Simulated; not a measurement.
# Sb2TaNi2, HSE06 with spin-orbit coupling: a self-consistent calculation at fixed positions

Program: an electronic-structure code (development build), plane waves with its own PAW datasets. The cell is a known structure type with other elements put in, at an estimated volume. It was generated, and needn't be a real material.

## Input

Lengths are in Å, energies in eV and positions fractional. Keys for the starting density, mixing and convergence are left out.

```yaml
crystal:
  lattice:
    - [0.0, 4.082411, 0.0]
    - [4.082411, 0.0, 0.0]
    - [2.041205, 2.041205, -4.707367]
  atoms:
    - { symbol: Sb, position: [0.375, 0.375, 0.25] }
    - { symbol: Sb, position: [0.625, 0.625, 0.75] }
    - { symbol: Ta, position: [0.0, 0.0, 0.0] }
    - { symbol: Ni, position: [0.75, 0.25, 0.5], spin: 2, spin_axis: [0.36965, 0.36965, -0.85248] }
    - { symbol: Ni, position: [0.25, 0.75, 0.5], spin: 2, spin_axis: [0.36965, 0.36965, -0.85248] }
kpoints:
  mp_grid: { grid: [3, 3, 2], shift: [0, 0, 0] }
magnetization:
  noncollinear: true
  spin_orbit: true
scf:
  occupations: { method: fermi_dirac }
hamiltonian:
  pseudopotentials: { kind: paw_fr }
  xc: hse06
basis:
  ecutwfc: 420
```

## Result

The hybrid ran on the mesh above. Its free energy and density were then corrected to a 5×5×4 mesh, by adding the change that a PBE run showed between the two meshes.

- Free energy: -34583.0438 eV per cell, -6916.6088 eV per atom (its zero depends on the PAW datasets)
- Valence electrons: 79
- k-points at the start of the run: 8
- Spin: spinor wavefunctions
- Total spin moment of the cell: about (-0.3, -0.3, 1.3) μB

Electrons near each atom are the smooth valence density's integral over a sphere (radii in Å: Sb 1.40, Ta 1.40, Ni 1.38). The spheres may overlap, only waves up to 11 Å⁻¹ are summed, and the values aren't ionic charges. The spin moments are the program's own, under a smooth weight round each atom that overlaps its neighbours', so an atom can show some of a neighbour's spin and they needn't add up to the total.

| Atom | Electrons | Spin moment (x, y, z), μB |
|---|---|---|
| Sb 1 | 13.74 | 0.00, 0.00, 0.01 |
| Sb 2 | 13.74 | 0.00, 0.00, 0.01 |
| Ta 3 | 10.93 | -0.18, -0.18, 0.73 |
| Ni 4 | 18.31 | 0.01, 0.01, 0.01 |
| Ni 5 | 18.31 | 0.01, 0.01, 0.01 |

Long-wave Fourier components of the smooth valence density, as its integral over the cell times exp(-iG·r), in electrons:

| h k l | d, Å | Re | Im |
|---|---|---|---|
| 0 0 1 | 4.707 | -22.4 | 0.00 |
| 0 1 0 | 3.745 | -6.61 | 0.00 |
| 1 0 0 | 3.745 | -6.61 | 0.00 |
| 0 1 1 | 3.745 | -6.61 | 0.00 |
| 1 0 1 | 3.745 | -6.61 | 0.00 |
| 1 -1 0 | 2.887 | -3.59 | 0.00 |
| 1 1 1 | 2.887 | -3.61 | 0.00 |
| 0 1 -1 | 2.488 | 15.6 | 0.00 |
| 1 0 -1 | 2.488 | 15.6 | 0.00 |
| 0 1 2 | 2.488 | 15.6 | 0.00 |
| 1 0 2 | 2.488 | 15.6 | 0.00 |
| 1 1 0 | 2.461 | 29.5 | 0.00 |
| 1 -1 1 | 2.461 | 29.5 | 0.00 |
| 1 -1 -1 | 2.461 | 29.5 | 0.00 |

A later search on this cell and these settings reached a state 2.6 meV per atom lower, so the state above isn't the ground state.
